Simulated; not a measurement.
# O7Mo2Hg2, PBE: a self-consistent calculation at fixed positions

Program: an electronic-structure code (development build), plane waves with its own PAW datasets. The cell is a crystal's, with a point defect. It was generated, and needn't be a real material.

## Input

Lengths are in Å, energies in eV and positions fractional. Keys for the starting density, mixing and convergence are left out.

```yaml
crystal:
  lattice:
    - [-0.037232, 5.981523, 0.011114]
    - [5.745818, -3.025448, 0.153484]
    - [1.848596, -0.020765, -4.843734]
  atoms:
    - { symbol: O, position: [0.19293, 0.188022, 0.975557] }
    - { symbol: O, position: [0.988872, 0.802578, 0.531927] }
    - { symbol: O, position: [0.815313, 0.80516, 0.023562] }
    - { symbol: O, position: [0.01212, 0.19947, 0.464728] }
    - { symbol: O, position: [0.479379, 0.232493, 0.52768] }
    - { symbol: O, position: [0.247452, 0.77371, 0.959826] }
    - { symbol: O, position: [0.514288, 0.768615, 0.467237] }
    - { symbol: Mo, position: [0.190169, 0.008466, 0.748631] }
    - { symbol: Mo, position: [0.798292, 0.993816, 0.259982] }
    - { symbol: Hg, position: [0.50492, 0.49864, 0.988677] }
    - { symbol: Hg, position: [0.996792, 0.500884, 0.500974] }
kpoints:
  mp_grid: { grid: [4, 4, 4], shift: [0.0, 0.0, 0.0] }
magnetization:
  spin_polarized: false
scf:
  occupations: { method: fermi_dirac, width: 0.0645 }
  lower_state_search: "off"
hamiltonian:
  pseudopotentials: { kind: paw }
  xc: pbe
basis:
  ecutwfc: 420
```

## Result

- Free energy: -41506.0045 eV per cell, -3773.2731 eV per atom (its zero depends on the PAW datasets)
- Energy extrapolated to zero smearing: -41505.9602 eV per cell
- Valence electrons: 110
- k-points at the start of the run: 36
- Spin: not polarised

Electrons near each atom are the smooth valence density's integral over a sphere (radii in Å: O 0.95, Mo 1.40, Hg 1.40). The spheres may overlap, only waves up to 11 Å⁻¹ are summed, and the values aren't ionic charges.

| Atom | Electrons |
|---|---|
| O 1 | 5.75 |
| O 2 | 5.69 |
| O 3 | 5.69 |
| O 4 | 5.71 |
| O 5 | 5.68 |
| O 6 | 5.65 |
| O 7 | 5.69 |
| Mo 8 | 13.91 |
| Mo 9 | 13.27 |
| Hg 10 | 18.63 |
| Hg 11 | 18.62 |

Long-wave Fourier components of the smooth valence density, as its integral over the cell times exp(-iG·r), in electrons:

| h k l | d, Å | Re | Im |
|---|---|---|---|
| 0 1 0 | 5.407 | -2.10 | 5.36 |
| 1 -1 0 | 5.257 | 18.0 | -2.18 |
| 1 0 0 | 5.212 | 11.5 | -4.71 |
| 0 0 1 | 4.893 | -6.13 | 2.40 |
| 0 1 1 | 4.428 | 0.38 | 3.99 |
| 1 -1 -1 | 3.917 | 9.38 | -2.34 |
| 1 0 1 | 3.881 | -5.69 | -5.45 |
| 1 -1 1 | 3.320 | 46.9 | -1.50 |
| 1 0 -1 | 3.319 | -41.4 | -4.50 |
| 0 1 -1 | 3.147 | -1.36 | 5.28 |
| 1 -2 0 | 3.101 | 10.5 | 5.68 |
| 1 1 0 | 3.074 | 2.51 | -0.90 |
| 1 -2 -1 | 3.043 | -38.7 | 4.09 |
| 1 1 1 | 3.009 | 34.5 | 1.19 |

This state isn't known to be the ground state.
